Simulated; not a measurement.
# Ho5B30, PBE: a self-consistent calculation at fixed positions

Program: an electronic-structure code (development build), plane waves with its own PAW datasets. The cell is a slab in vacuum. It was generated, and needn't be a real material.

## Input

Lengths are in Å, energies in eV and positions fractional. Keys for the starting density, mixing and convergence are left out.

```yaml
crystal:
  lattice:
    - [4.161485, 0.0, 0.0]
    - [0.034377, -4.130774, 0.0]
    - [0.0, 0.0, 32.069428]
  atoms:
    - { symbol: Ho, position: [0.994644, 0.974681, 0.044305] }
    - { symbol: Ho, position: [0.954919, 0.025332, 0.177053] }
    - { symbol: Ho, position: [0.022575, 0.055179, 0.303036] }
    - { symbol: Ho, position: [0.993996, 0.998011, 0.437073] }
    - { symbol: Ho, position: [0.990178, 0.05493, 0.567513] }
    - { symbol: B, position: [0.486035, 0.497806, 0.06912] }
    - { symbol: B, position: [0.497893, 0.539856, 0.203703] }
    - { symbol: B, position: [0.501563, 0.514144, 0.334904] }
    - { symbol: B, position: [0.446291, 0.517644, 0.461541] }
    - { symbol: B, position: [0.506151, 0.527741, 0.592997] }
    - { symbol: B, position: [0.423649, 0.503733, 0.01569] }
    - { symbol: B, position: [0.510505, 0.482488, 0.152894] }
    - { symbol: B, position: [0.463882, 0.595733, 0.275857] }
    - { symbol: B, position: [0.454887, 0.519917, 0.410818] }
    - { symbol: B, position: [0.454271, 0.538826, 0.538344] }
    - { symbol: B, position: [0.536664, 0.217746, 0.108592] }
    - { symbol: B, position: [0.488539, 0.181906, 0.241179] }
    - { symbol: B, position: [0.484648, 0.241945, 0.370139] }
    - { symbol: B, position: [0.421063, 0.265059, 0.495799] }
    - { symbol: B, position: [0.474232, 0.266192, 0.632898] }
    - { symbol: B, position: [0.535032, 0.831416, 0.10345] }
    - { symbol: B, position: [0.443961, 0.823963, 0.239628] }
    - { symbol: B, position: [0.47373, 0.819612, 0.369886] }
    - { symbol: B, position: [0.511899, 0.834729, 0.504243] }
    - { symbol: B, position: [0.459961, 0.826356, 0.623673] }
    - { symbol: B, position: [0.192706, 0.465261, 0.110232] }
    - { symbol: B, position: [0.205779, 0.515943, 0.23626] }
    - { symbol: B, position: [0.162583, 0.549136, 0.37203] }
    - { symbol: B, position: [0.194469, 0.513512, 0.49629] }
    - { symbol: B, position: [0.163085, 0.533951, 0.627155] }
    - { symbol: B, position: [0.801369, 0.534886, 0.10842] }
    - { symbol: B, position: [0.776806, 0.516534, 0.239682] }
    - { symbol: B, position: [0.815805, 0.569041, 0.370696] }
    - { symbol: B, position: [0.767642, 0.53747, 0.502829] }
    - { symbol: B, position: [0.821085, 0.527006, 0.625858] }
kpoints:
  mp_grid: { grid: [4, 4, 1], shift: [0.5, 0.0, 0.0] }
magnetization:
  spin_polarized: false
scf:
  occupations: { method: fermi_dirac }
  lower_state_search: "off"
hamiltonian:
  pseudopotentials: { kind: paw }
  xc: pbe
basis:
  ecutwfc: 420
```

## Result

- Free energy: -61261.4288 eV per cell, -1750.3265 eV per atom (its zero depends on the PAW datasets)
- Energy extrapolated to zero smearing: -61259.6903 eV per cell
- Valence electrons: 195
- k-points at the start of the run: 8
- Spin: not polarised

Electrons near each atom are the smooth valence density's integral over a sphere (radii in Å: Ho 1.40, B 1.15). The spheres may overlap, only waves up to 11 Å⁻¹ are summed, and the values aren't ionic charges.

| Atom | Electrons |
|---|---|
| Ho 1 | 18.82 |
| Ho 2 | 18.87 |
| Ho 3 | 18.86 |
| Ho 4 | 18.86 |
| Ho 5 | 18.85 |
| B 6 | 3.42 |
| B 7 | 3.83 |
| B 8 | 3.50 |
| B 9 | 3.91 |
| B 10 | 3.70 |
| B 11 | 2.41 |
| B 12 | 3.19 |
| B 13 | 3.53 |
| B 14 | 3.47 |
| B 15 | 3.56 |
| B 16 | 3.67 |
| B 17 | 3.42 |
| B 18 | 3.49 |
| B 19 | 4.02 |
| B 20 | 3.13 |
| B 21 | 3.37 |
| B 22 | 4.17 |
| B 23 | 3.55 |
| B 24 | 3.43 |
| B 25 | 3.16 |
| B 26 | 3.26 |
| B 27 | 3.74 |
| B 28 | 3.75 |
| B 29 | 4.06 |
| B 30 | 3.63 |
| B 31 | 3.58 |
| B 32 | 3.43 |
| B 33 | 3.57 |
| B 34 | 3.44 |
| B 35 | 3.48 |

Long-wave Fourier components of the smooth valence density, as the integral over the cell of the density times exp(-iG·r), in electrons:

| h k l | d, Å | Re | Im |
|---|---|---|---|
| 0 0 1 | 32.069 | -38.7 | -75.4 |
| 0 0 2 | 16.035 | 23.1 | -31.9 |
| 0 0 3 | 10.690 | -5.09 | 1.56 |
| 0 0 4 | 8.017 | -3.34 | -22.5 |
| 0 0 5 | 6.414 | 15.5 | -13.0 |
| 0 0 6 | 5.345 | -8.66 | -3.63 |
| 0 0 7 | 4.581 | 16.6 | -36.1 |
| 1 0 0 | 4.161 | 47.7 | -0.73 |
| 0 1 0 | 4.131 | 44.5 | -5.40 |
| 1 0 1 | 4.127 | -5.00 | -15.3 |
| 1 0 -1 | 4.127 | -6.78 | 24.6 |
| 0 1 1 | 4.097 | -5.36 | -16.6 |
| 0 1 -1 | 4.097 | -0.92 | 26.1 |
| 1 0 2 | 4.028 | 17.2 | -7.52 |

This state isn't known to be the ground state. Spin polarisation was switched off, and a magnetic state may lie much lower.
